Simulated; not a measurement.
# Ge4B2Li8, a composed functional: a self-consistent calculation at fixed positions

Program: an electronic-structure code (development build), plane waves with its own PAW datasets. The cell is a slab in vacuum. It was generated, and needn't be a real material.

## Input

Lengths are in Å, energies in eV and positions fractional. Keys for the starting density, mixing and convergence are left out.

```yaml
crystal:
  lattice:
    - [6.623352, 0.0, 0.0]
    - [1.498647, 4.192757, 0.0]
    - [0.0, 0.0, 24.15759204]
  atoms:
    - { symbol: Ge, position: [0.147999, 0.419914, 0.38493587] }
    - { symbol: Ge, position: [0.082263, 0.01816, 0.54256935] }
    - { symbol: Ge, position: [0.761879, 0.649683, 0.36989346] }
    - { symbol: Ge, position: [0.654558, 0.185324, 0.52540991] }
    - { symbol: B, position: [0.368859, 0.887747, 0.35185626] }
    - { symbol: B, position: [0.263348, 0.417766, 0.49805634] }
    - { symbol: Li, position: [0.422191, 0.862163, 0.459316] }
    - { symbol: Li, position: [0.261517, 0.40917, 0.61982145] }
    - { symbol: Li, position: [0.022817, 0.010783, 0.4391812] }
    - { symbol: Li, position: [0.882265, 0.60335, 0.58522889] }
    - { symbol: Li, position: [0.912736, 0.577203, 0.48061856] }
    - { symbol: Li, position: [0.746685, 0.177756, 0.64814374] }
    - { symbol: Li, position: [0.559713, 0.271096, 0.41532855] }
    - { symbol: Li, position: [0.469328, 0.865808, 0.56150375] }
kpoints:
  mp_grid: { grid: [3, 4, 1], shift: [0.5, 0.5, 0.0] }
magnetization:
  spin_polarized: false
scf:
  occupations: { method: fermi_dirac }
  lower_state_search: "off"
hamiltonian:
  pseudopotentials: { kind: paw }
  xc: { exchange: { rpbe: 0.32, rpw86: 0.68 }, correlation: pbe }
efield:
  axis: 3
  dipole_correction: true
basis:
  ecutwfc: 420
```

## Result

- Free energy: -19230.5064 eV per cell, -1373.6076 eV per atom (its zero depends on the PAW datasets)
- Energy extrapolated to zero smearing: -19230.3965 eV per cell
- Valence electrons: 86
- k-points at the start of the run: 6
- Spin: not polarised

Electrons near each atom are the smooth valence density's integral over a sphere (radii in Å: Ge 1.40, B 1.15, Li 1.40). The spheres may overlap, only waves up to 11 Å⁻¹ are summed, and the values aren't ionic charges.

| Atom | Electrons |
|---|---|
| Ge 1 | 12.77 |
| Ge 2 | 12.83 |
| Ge 3 | 12.74 |
| Ge 4 | 12.84 |
| B 5 | 2.11 |
| B 6 | 2.27 |
| Li 7 | 2.70 |
| Li 8 | 2.41 |
| Li 9 | 2.80 |
| Li 10 | 2.65 |
| Li 11 | 2.87 |
| Li 12 | 2.36 |
| Li 13 | 2.70 |
| Li 14 | 2.89 |

Long-wave Fourier components of the smooth valence density, as its integral over the cell times exp(-iG·r), in electrons:

| h k l | d, Å | Re | Im |
|---|---|---|---|
| 0 0 1 | 24.158 | -72.1 | -12.6 |
| 0 0 2 | 12.079 | 39.0 | 15.1 |
| 0 0 3 | 8.053 | -5.85 | -4.39 |
| 1 0 0 | 6.237 | 9.60 | 4.33 |
| 0 0 4 | 6.039 | -11.5 | -14.0 |
| 1 0 1 | 6.039 | -7.74 | -5.25 |
| 1 0 -1 | 6.039 | -8.20 | -0.98 |
| 1 0 2 | 5.542 | 3.73 | 3.52 |
| 1 0 -2 | 5.542 | 3.60 | -2.24 |
| 1 0 3 | 4.931 | 0.44 | -0.80 |
| 1 0 -3 | 4.931 | 2.91 | 1.97 |
| 0 0 5 | 4.832 | 9.62 | 29.8 |
| 1 0 4 | 4.339 | -2.80 | -0.90 |
| 1 0 -4 | 4.339 | -8.84 | 3.18 |

This state isn't known to be the ground state.
